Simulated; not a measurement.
# Sr2Cu3S2O2, r2SCAN0: a self-consistent calculation at fixed positions

Program: an electronic-structure code (development build), plane waves with its own PAW datasets. The cell matches entry 1521705 of the Crystallography Open Database, at 1.026 times its volume per atom.

## Input

Lengths are in Å, energies in eV and positions fractional. Keys for the starting density, mixing and convergence are left out.

```yaml
crystal:
  lattice:
    - [0.0, 3.95498, 0.0]
    - [3.95498, 0.0, 0.0]
    - [1.97749, 1.97749, -9.190031]
  atoms:
    - { symbol: Sr, position: [0.5921, 0.5921, 0.8158] }
    - { symbol: Sr, position: [0.4079, 0.4079, 0.1842] }
    - { symbol: Cu, position: [0.0, 0.0, 0.0] }
    - { symbol: S, position: [0.171, 0.171, 0.658] }
    - { symbol: S, position: [0.829, 0.829, 0.342] }
    - { symbol: Cu, position: [0.25, 0.75, 0.5] }
    - { symbol: Cu, position: [0.75, 0.25, 0.5] }
    - { symbol: O, position: [0.0, 0.5, 0.0] }
    - { symbol: O, position: [0.5, 0.0, 0.0] }
kpoints:
  mp_grid: { grid: [3, 3, 1], shift: [0, 0, 0] }
magnetization:
  spin_polarized: false
scf:
  occupations: { method: fermi_dirac }
hamiltonian:
  pseudopotentials: { kind: paw }
  xc: r2scan0
basis:
  ecutwfc: 500
```

## Result

The hybrid ran on the mesh above. Its free energy and density were then corrected to a 5×5×2 mesh, by adding the change that an r2SCAN run showed between the two meshes.

- Free energy: -29952.9883 eV per cell, -3328.1098 eV per atom (its zero depends on the PAW datasets)
- Valence electrons: 101
- k-points at the start of the run: 4
- Spin: not polarised

Electrons near each atom are the smooth valence density's integral over a sphere (radii in Å: Sr 1.40, Cu 1.40, S 1.32, O 0.95). The spheres may overlap, only waves up to 11 Å⁻¹ are summed, and the values aren't ionic charges.

| Atom | Electrons |
|---|---|
| Sr 1 | 8.06 |
| Sr 2 | 8.06 |
| Cu 3 | 18.96 |
| S 4 | 5.46 |
| S 5 | 5.46 |
| Cu 6 | 18.53 |
| Cu 7 | 18.53 |
| O 8 | 5.73 |
| O 9 | 5.73 |

Long-wave Fourier components of the smooth valence density, as its integral over the cell times exp(-iG·r), in electrons:

| h k l | d, Å | Re | Im |
|---|---|---|---|
| 0 0 1 | 9.190 | -5.47 | 0.00 |
| 0 0 2 | 4.595 | 48.6 | 0.00 |
| 0 1 0 | 3.866 | 9.47 | 0.00 |
| 0 1 1 | 3.866 | 9.47 | 0.00 |
| 1 0 0 | 3.866 | 9.47 | 0.00 |
| 1 0 1 | 3.866 | 9.47 | 0.00 |
| 0 1 2 | 3.323 | 10.6 | 0.00 |
| 0 1 -1 | 3.323 | 10.6 | 0.00 |
| 1 0 2 | 3.323 | 10.6 | 0.00 |
| 1 0 -1 | 3.323 | 10.6 | 0.00 |
| 0 0 3 | 3.063 | -9.20 | 0.00 |
| 1 1 1 | 2.797 | -9.88 | 0.00 |
| 1 -1 0 | 2.797 | -9.88 | 0.00 |
| 0 1 3 | 2.693 | 24.2 | 0.00 |

This state isn't known to be the ground state.
